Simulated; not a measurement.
# Hg2Cl2, RPBE: a self-consistent calculation at fixed positions

Program: an electronic-structure code (development build), plane waves with its own PAW datasets. The cell is a crystal's, with a point defect. It was generated, and needn't be a real material.

## Input

Lengths are in Å, energies in eV and positions fractional. Keys for the starting density, mixing and convergence are left out.

```yaml
crystal:
  lattice:
    - [0.068148, 4.422224, -0.056797]
    - [4.624094, 0.068148, 0.065348]
    - [2.266576, 2.314323, -5.358013]
  atoms:
    - { symbol: Hg, position: [0.133532, 0.074221, 0.757007] }
    - { symbol: Cl, position: [0.939982, 0.891195, 0.186788] }
    - { symbol: Cl, position: [0.383508, 0.361428, 0.282213] }
    - { symbol: Hg, position: [0.681266, 0.724917, 0.654298] }
kpoints:
  mp_grid: { grid: [5, 4, 4], shift: [0.0, 0.0, 0.0] }
magnetization:
  spin_polarized: false
scf:
  occupations: { method: fermi_dirac }
  lower_state_search: "off"
hamiltonian:
  pseudopotentials: { kind: paw }
  xc: rpbe
basis:
  ecutwfc: 420
```

## Result

- Free energy: -29822.9661 eV per cell, -7455.7415 eV per atom (its zero depends on the PAW datasets)
- Energy extrapolated to zero smearing: -29822.9620 eV per cell
- Valence electrons: 54
- k-points at the start of the run: 42
- Spin: not polarised

Electrons near each atom are the smooth valence density's integral over a sphere (radii in Å: Hg 1.40, Cl 1.28). The spheres may overlap, only waves up to 11 Å⁻¹ are summed, and the values aren't ionic charges.

| Atom | Electrons |
|---|---|
| Hg 1 | 18.56 |
| Cl 2 | 6.29 |
| Cl 3 | 6.14 |
| Hg 4 | 18.54 |

Long-wave Fourier components of the smooth valence density, as the integral over the cell of the density times exp(-iG·r), in electrons:

| h k l | d, Å | Re | Im |
|---|---|---|---|
| 0 0 1 | 5.359 | -7.77 | 19.9 |
| 0 1 0 | 4.290 | 12.1 | 7.74 |
| 0 1 1 | 4.199 | -2.49 | 4.43 |
| 1 0 1 | 4.124 | 4.85 | -2.71 |
| 1 0 0 | 4.048 | 4.58 | 1.06 |
| 1 1 1 | 3.244 | 32.9 | -3.12 |
| 1 -1 0 | 3.146 | 31.7 | -2.80 |
| 0 1 -1 | 2.868 | 8.06 | -14.5 |
| 1 0 2 | 2.815 | 6.58 | 8.17 |
| 0 1 2 | 2.787 | 4.06 | 1.83 |
| 1 1 0 | 2.777 | -5.29 | -12.0 |
| 1 1 2 | 2.773 | -4.85 | 17.1 |
| 1 -1 1 | 2.760 | -4.99 | 12.2 |
| 1 0 -1 | 2.743 | 5.77 | -8.72 |

This state isn't known to be the ground state.
